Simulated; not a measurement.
# LuS2Na, r2SCAN: a self-consistent calculation at fixed positions

Program: an electronic-structure code (development build), plane waves with its own PAW datasets. The cell is strained, with displaced atoms. It was generated, and needn't be a real material.

## Input

Lengths are in Å, energies in eV and positions fractional. Keys for the starting density, mixing and convergence are left out.

```yaml
crystal:
  lattice:
    - [2.003819, 3.364932, -0.03218]
    - [-1.975455, 3.348556, -0.005999]
    - [-0.053693, -2.275073, 6.616719]
  atoms:
    - { symbol: Lu, position: [0.971784, 0.055182, 0.970626] }
    - { symbol: S, position: [0.219855, 0.215511, 0.771399] }
    - { symbol: S, position: [0.714955, 0.762259, 0.238855] }
    - { symbol: Na, position: [0.522102, 0.480118, 0.534532] }
kpoints:
  mp_grid: { grid: [5, 5, 3], shift: [0.0, 0.0, 0.5] }
magnetization:
  spin_polarized: false
scf:
  occupations: { method: methfessel_paxton, width: 0.2659 }
  lower_state_search: "off"
hamiltonian:
  pseudopotentials: { kind: paw }
  xc: r2scan
basis:
  ecutwfc: 500
```

## Result

- Free energy: -18051.1652 eV per cell, -4512.7913 eV per atom (its zero depends on the PAW datasets)
- Energy extrapolated to zero smearing: -18051.1652 eV per cell
- Valence electrons: 46
- k-points at the start of the run: 38
- Spin: not polarised

Electrons near each atom are the smooth valence density's integral over a sphere (radii in Å: Lu 1.40, S 1.32, Na 1.40). The spheres may overlap, only waves up to 11 Å⁻¹ are summed, and the values aren't ionic charges.

| Atom | Electrons |
|---|---|
| Lu 1 | 22.95 |
| S 2 | 5.62 |
| S 3 | 5.32 |
| Na 4 | 8.31 |

Long-wave Fourier components of the smooth valence density, as its integral over the cell times exp(-iG·r), in electrons:

| h k l | d, Å | Re | Im |
|---|---|---|---|
| 0 0 1 | 6.603 | 15.2 | 5.74 |
| 1 0 0 | 3.375 | 11.0 | 4.13 |
| 0 1 0 | 3.364 | 11.2 | -7.06 |
| 1 1 -1 | 3.316 | 8.73 | -8.11 |
| 0 0 2 | 3.302 | 17.0 | 4.03 |
| 1 0 -1 | 3.263 | 18.8 | -1.07 |
| 0 1 -1 | 3.219 | 16.0 | -7.39 |
| 1 1 0 | 3.168 | 18.6 | -4.74 |
| 0 1 1 | 2.816 | 27.6 | -3.04 |
| 1 0 1 | 2.800 | 26.1 | 4.43 |
| 1 1 -2 | 2.793 | 24.1 | -4.28 |
| 1 0 -2 | 2.618 | 8.63 | -5.03 |
| 0 1 -2 | 2.578 | 5.08 | -13.7 |
| 1 1 1 | 2.547 | 9.56 | 1.60 |

This state isn't known to be the ground state.
